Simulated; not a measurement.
# Ge2, r2SCAN: a self-consistent calculation at fixed positions

Program: an electronic-structure code (development build), plane waves with its own PAW datasets. The cell is a known structure type with other elements put in, then strained and with its atoms displaced. It was generated, and needn't be a real material.

## Input

Lengths are in Å, energies in eV and positions fractional. Keys for the starting density, mixing and convergence are left out.

```yaml
crystal:
  lattice:
    - [3.551341, 2.268757, -0.020808]
    - [3.513242, -2.208725, 0.053987]
    - [0.920943, -2.148805, -4.809502]
  atoms:
    - { symbol: Ge, position: [0.942616, 0.089978, 0.806343] }
    - { symbol: Ge, position: [0.139784, 0.902299, 0.197672] }
kpoints:
  mp_grid: { grid: [5, 5, 4], shift: [0.0, 0.5, 0.5] }
magnetization:
  spin_polarized: false
scf:
  occupations: { method: fermi_dirac }
  lower_state_search: "off"
hamiltonian:
  pseudopotentials: { kind: paw }
  xc: r2scan
basis:
  ecutwfc: 500
```

## Result

- Free energy: -8600.8570 eV per cell, -4300.4285 eV per atom (its zero depends on the PAW datasets)
- Energy extrapolated to zero smearing: -8600.8101 eV per cell
- Valence electrons: 28
- k-points at the start of the run: 50
- Spin: not polarised

Electrons near each atom are the smooth valence density's integral over a sphere (radii in Å: Ge 1.40). The spheres may overlap, only waves up to 11 Å⁻¹ are summed, and the values aren't ionic charges.

| Atom | Electrons |
|---|---|
| Ge 1 | 13.11 |
| Ge 2 | 13.11 |

Long-wave Fourier components of the smooth valence density, as its integral over the cell times exp(-iG·r), in electrons:

| h k l | d, Å | Re | Im |
|---|---|---|---|
| 0 0 1 | 4.849 | 7.95 | -0.10 |
| 1 0 0 | 3.686 | 16.8 | -4.44 |
| 0 1 1 | 3.580 | 16.9 | 0.20 |
| 1 1 0 | 3.471 | 20.2 | -4.83 |
| 0 1 0 | 3.411 | 17.1 | 0.42 |
| 1 0 -1 | 3.377 | 16.3 | -4.09 |
| 1 1 1 | 3.108 | 5.84 | -1.47 |
| 1 0 1 | 2.631 | -4.56 | 1.27 |
| 1 1 -1 | 2.603 | 6.26 | -1.41 |
| 0 1 2 | 2.539 | -4.95 | 0.00 |
| 0 0 2 | 2.425 | -12.7 | 0.32 |
| 0 1 -1 | 2.364 | -3.98 | -0.15 |
| 1 0 -2 | 2.313 | -4.12 | 0.98 |
| 1 -1 -1 | 2.237 | 15.4 | -4.28 |

This state isn't known to be the ground state.
